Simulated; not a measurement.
# LiRhF6, PBE with spin-orbit coupling: a self-consistent calculation at fixed positions

Program: an electronic-structure code (development build), plane waves with its own PAW datasets. The cell is strained, with displaced atoms. It was generated, and needn't be a real material.

## Input

Lengths are in Å, energies in eV and positions fractional. Keys for the starting density, mixing and convergence are left out.

```yaml
crystal:
  lattice:
    - [2.521165, 4.346996, 0.005274]
    - [-2.53463, 4.354771, 0.029407]
    - [-0.017239, -2.882563, 4.584909]
  atoms:
    - { symbol: Li, position: [0.490669, 0.503119, 0.493328] }
    - { symbol: Rh, position: [0.004121, 0.996021, 0.994619], spin: 1, spin_axis: [-0.00318, -0.53225, 0.84658] }
    - { symbol: F, position: [0.222764, 0.900898, 0.765378] }
    - { symbol: F, position: [0.642394, 0.235948, 0.765763] }
    - { symbol: F, position: [0.889957, 0.640107, 0.767115] }
    - { symbol: F, position: [0.785365, 0.108414, 0.253614] }
    - { symbol: F, position: [0.35226, 0.760436, 0.227371] }
    - { symbol: F, position: [0.110867, 0.36907, 0.23422] }
kpoints:
  mp_grid: { grid: [4, 4, 4], shift: [0.0, 0.0, 0.5] }
magnetization:
  noncollinear: true
  spin_orbit: true
scf:
  occupations: { method: fermi_dirac }
hamiltonian:
  pseudopotentials: { kind: paw_fr }
  xc: pbe
basis:
  ecutwfc: 420
```

## Result

- Free energy: -11457.5237 eV per cell, -1432.1905 eV per atom (its zero depends on the PAW datasets)
- Energy extrapolated to zero smearing: -11457.4475 eV per cell
- Valence electrons: 62
- k-points at the start of the run: 64
- Spin: spinor wavefunctions
- Total spin moment of the cell: about (-0.3, 0.8, 1.7) μB

Electrons near each atom are the smooth valence density's integral over a sphere (radii in Å: Li 1.40, Rh 1.40, F 0.96). The spheres may overlap, only waves up to 11 Å⁻¹ are summed, and the values aren't ionic charges. The spin moments are the program's own, under a smooth weight round each atom that overlaps its neighbours', so an atom can show some of a neighbour's spin and they needn't add up to the total.

| Atom | Electrons | Spin moment (x, y, z), μB |
|---|---|---|
| Li 1 | 3.10 | 0.00, 0.01, 0.02 |
| Rh 2 | 17.63 | -0.17, 0.46, 0.94 |
| F 3 | 6.74 | -0.04, 0.11, 0.23 |
| F 4 | 6.70 | -0.04, 0.09, 0.19 |
| F 5 | 6.69 | -0.03, 0.08, 0.17 |
| F 6 | 6.68 | -0.03, 0.09, 0.18 |
| F 7 | 6.72 | -0.04, 0.10, 0.20 |
| F 8 | 6.68 | -0.03, 0.07, 0.15 |

Long-wave Fourier components of the smooth valence density, as the integral over the cell of the density times exp(-iG·r), in electrons:

| h k l | d, Å | Re | Im |
|---|---|---|---|
| 0 0 1 | 4.596 | 14.3 | 0.30 |
| 0 1 0 | 4.187 | 13.2 | 0.27 |
| 1 0 0 | 4.157 | 14.9 | -0.64 |
| 1 1 -1 | 4.140 | 12.7 | -0.42 |
| 1 0 -1 | 3.695 | 19.2 | -1.08 |
| 1 1 0 | 3.692 | 19.7 | 0.22 |
| 0 1 -1 | 3.675 | 17.7 | -0.07 |
| 0 1 1 | 2.724 | 7.17 | 1.75 |
| 1 0 1 | 2.700 | 6.71 | -0.91 |
| 1 1 -2 | 2.692 | 7.47 | -1.42 |
| 1 -1 0 | 2.528 | -2.14 | -0.38 |
| 1 2 -1 | 2.519 | -3.24 | 0.23 |
| 2 1 -1 | 2.513 | -3.36 | -0.08 |
| 1 1 1 | 2.338 | 5.13 | -0.76 |

This state isn't known to be the ground state.
